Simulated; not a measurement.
# Cu6S6, PBE: a self-consistent calculation at fixed positions

Program: an electronic-structure code (development build), plane waves with its own PAW datasets. The cell is a known structure type with other elements put in, at an estimated volume. It was generated, and needn't be a real material.

## Input

Lengths are in Å, energies in eV and positions fractional. Keys for the starting density, mixing and convergence are left out.

```yaml
crystal:
  lattice:
    - [1.772666, 3.070347, 0.0]
    - [-1.772666, 3.070347, 0.0]
    - [0.0, 0.0, 11.523761]
  atoms:
    - { symbol: Cu, position: [0.3333, 0.3334, 0.75] }
    - { symbol: Cu, position: [0.6666, 0.6667, 0.25] }
    - { symbol: S, position: [0.0, 0.0, 0.112] }
    - { symbol: S, position: [0.0, 0.0, 0.612] }
    - { symbol: S, position: [0.0, 0.0, 0.388] }
    - { symbol: S, position: [0.0, 0.0, 0.888] }
    - { symbol: S, position: [0.3333, 0.3334, 0.25] }
    - { symbol: S, position: [0.6666, 0.6667, 0.75] }
    - { symbol: Cu, position: [0.3333, 0.3334, 0.032] }
    - { symbol: Cu, position: [0.6666, 0.6667, 0.532] }
    - { symbol: Cu, position: [0.3333, 0.3334, 0.468] }
    - { symbol: Cu, position: [0.6667, 0.6667, 0.968] }
kpoints:
  mp_grid: { grid: [6, 6, 2], shift: [0.0, 0.0, 0.5] }
magnetization:
  spin_polarized: false
scf:
  occupations: { method: fermi_dirac }
  lower_state_search: "off"
hamiltonian:
  pseudopotentials: { kind: paw }
  xc: pbe
basis:
  ecutwfc: 420
```

## Result

- Free energy: -45148.8990 eV per cell, -3762.4082 eV per atom (its zero depends on the PAW datasets)
- Energy extrapolated to zero smearing: -45148.7840 eV per cell
- Valence electrons: 150
- k-points at the start of the run: 36
- Spin: not polarised

Electrons near each atom are the smooth valence density's integral over a sphere (radii in Å: Cu 1.40, S 1.32). The spheres may overlap, only waves up to 11 Å⁻¹ are summed, and the values aren't ionic charges.

| Atom | Electrons |
|---|---|
| Cu 1 | 19.94 |
| Cu 2 | 19.94 |
| S 3 | 5.74 |
| S 4 | 5.74 |
| S 5 | 5.74 |
| S 6 | 5.74 |
| S 7 | 6.19 |
| S 8 | 6.19 |
| Cu 9 | 19.77 |
| Cu 10 | 19.77 |
| Cu 11 | 19.77 |
| Cu 12 | 19.77 |

Long-wave Fourier components of the smooth valence density, as its integral over the cell times exp(-iG·r), in electrons:

| h k l | d, Å | Re | Im |
|---|---|---|---|
| 0 0 2 | 5.762 | 23.0 | 0.00 |
| 0 1 0 | 3.070 | -36.0 | 0.01 |
| 1 0 0 | 3.070 | -36.0 | -0.01 |
| 1 1 0 | 3.070 | -36.0 | 0.00 |
| 0 1 1 | 2.967 | 10.6 | 0.00 |
| 0 1 -1 | 2.967 | -10.6 | 0.00 |
| 1 0 1 | 2.967 | 10.6 | 0.01 |
| 1 0 -1 | 2.967 | -10.6 | 0.00 |
| 1 1 1 | 2.967 | -10.6 | 0.00 |
| 1 1 -1 | 2.967 | 10.6 | 0.01 |
| 0 0 4 | 2.881 | 64.0 | 0.00 |
| 0 1 2 | 2.710 | -8.11 | 0.00 |
| 0 1 -2 | 2.710 | -8.11 | 0.00 |
| 1 0 2 | 2.710 | -8.10 | 0.00 |

This state isn't known to be the ground state.
